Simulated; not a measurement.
# SrSb2O6, a composed functional: a self-consistent calculation at fixed positions

Program: an electronic-structure code (development build), plane waves with its own PAW datasets. The cell matches entry 2009657 of the Crystallography Open Database, at 1.024 times its volume per atom.

## Input

Lengths are in Å, energies in eV and positions fractional. Keys for the starting density, mixing and convergence are left out.

```yaml
crystal:
  lattice:
    - [2.657539, 4.60299, 0.0]
    - [-2.657539, 4.60299, 0.0]
    - [0.0, 0.0, 5.409335]
  atoms:
    - { symbol: Sr, position: [0.0, 0.0, 0.0] }
    - { symbol: Sb, position: [0.33333, 0.33334, 0.5] }
    - { symbol: Sb, position: [0.66667, 0.66666, 0.5] }
    - { symbol: O, position: [0.3798, 0.6202, 0.3035] }
    - { symbol: O, position: [0.0, 0.3798, 0.3035] }
    - { symbol: O, position: [0.6202, 0.0, 0.3035] }
    - { symbol: O, position: [0.0, 0.6202, 0.6965] }
    - { symbol: O, position: [0.6202, 0.3798, 0.6965] }
    - { symbol: O, position: [0.3798, 0.0, 0.6965] }
kpoints:
  mp_grid: { grid: [3, 3, 2], shift: [0, 0, 0] }
magnetization:
  spin_polarized: false
scf:
  occupations: { method: fermi_dirac, width: 0.0225 }
hamiltonian:
  pseudopotentials: { kind: paw }
  xc:
    exchange: pbe
    correlation: pbe
    exx: { coeff: 0.117, omega: 0.112 }
basis:
  ecutwfc: 420
```

## Result

The hybrid ran on the mesh above. Its free energy and density were then corrected to a 4×4×4 mesh, by adding the change that a PBE run showed between the two meshes.

- Free energy: -19924.1634 eV per cell, -2213.7959 eV per atom (its zero depends on the PAW datasets)
- Valence electrons: 76
- k-points at the start of the run: 6
- Spin: not polarised

Electrons near each atom are the smooth valence density's integral over a sphere (radii in Å: Sr 1.40, Sb 1.40, O 0.95). The spheres may overlap, only waves up to 11 Å⁻¹ are summed, and the values aren't ionic charges.

| Atom | Electrons |
|---|---|
| Sr 1 | 7.96 |
| Sb 2 | 14.10 |
| Sb 3 | 14.10 |
| O 4 | 5.80 |
| O 5 | 5.80 |
| O 6 | 5.80 |
| O 7 | 5.80 |
| O 8 | 5.80 |
| O 9 | 5.80 |

Long-wave Fourier components of the smooth valence density, as its integral over the cell times exp(-iG·r), in electrons:

| h k l | d, Å | Re | Im |
|---|---|---|---|
| 0 0 1 | 5.409 | -27.8 | 0.00 |
| 1 1 0 | 4.603 | -9.43 | 0.00 |
| 0 1 0 | 4.603 | -9.43 | 0.00 |
| 1 0 0 | 4.603 | -9.43 | 0.00 |
| 1 1 1 | 3.506 | 16.6 | 0.00 |
| 1 1 -1 | 3.506 | 16.6 | 0.00 |
| 0 1 1 | 3.506 | 16.6 | 0.00 |
| 0 1 -1 | 3.506 | 16.6 | 0.00 |
| 1 0 1 | 3.506 | 16.6 | 0.00 |
| 1 0 -1 | 3.506 | 16.6 | 0.00 |
| 0 0 2 | 2.705 | 0.48 | 0.00 |
| 1 2 0 | 2.658 | 8.10 | 0.00 |
| 1 -1 0 | 2.658 | 8.10 | 0.00 |
| 2 1 0 | 2.658 | 8.10 | 0.00 |

This state isn't known to be the ground state.
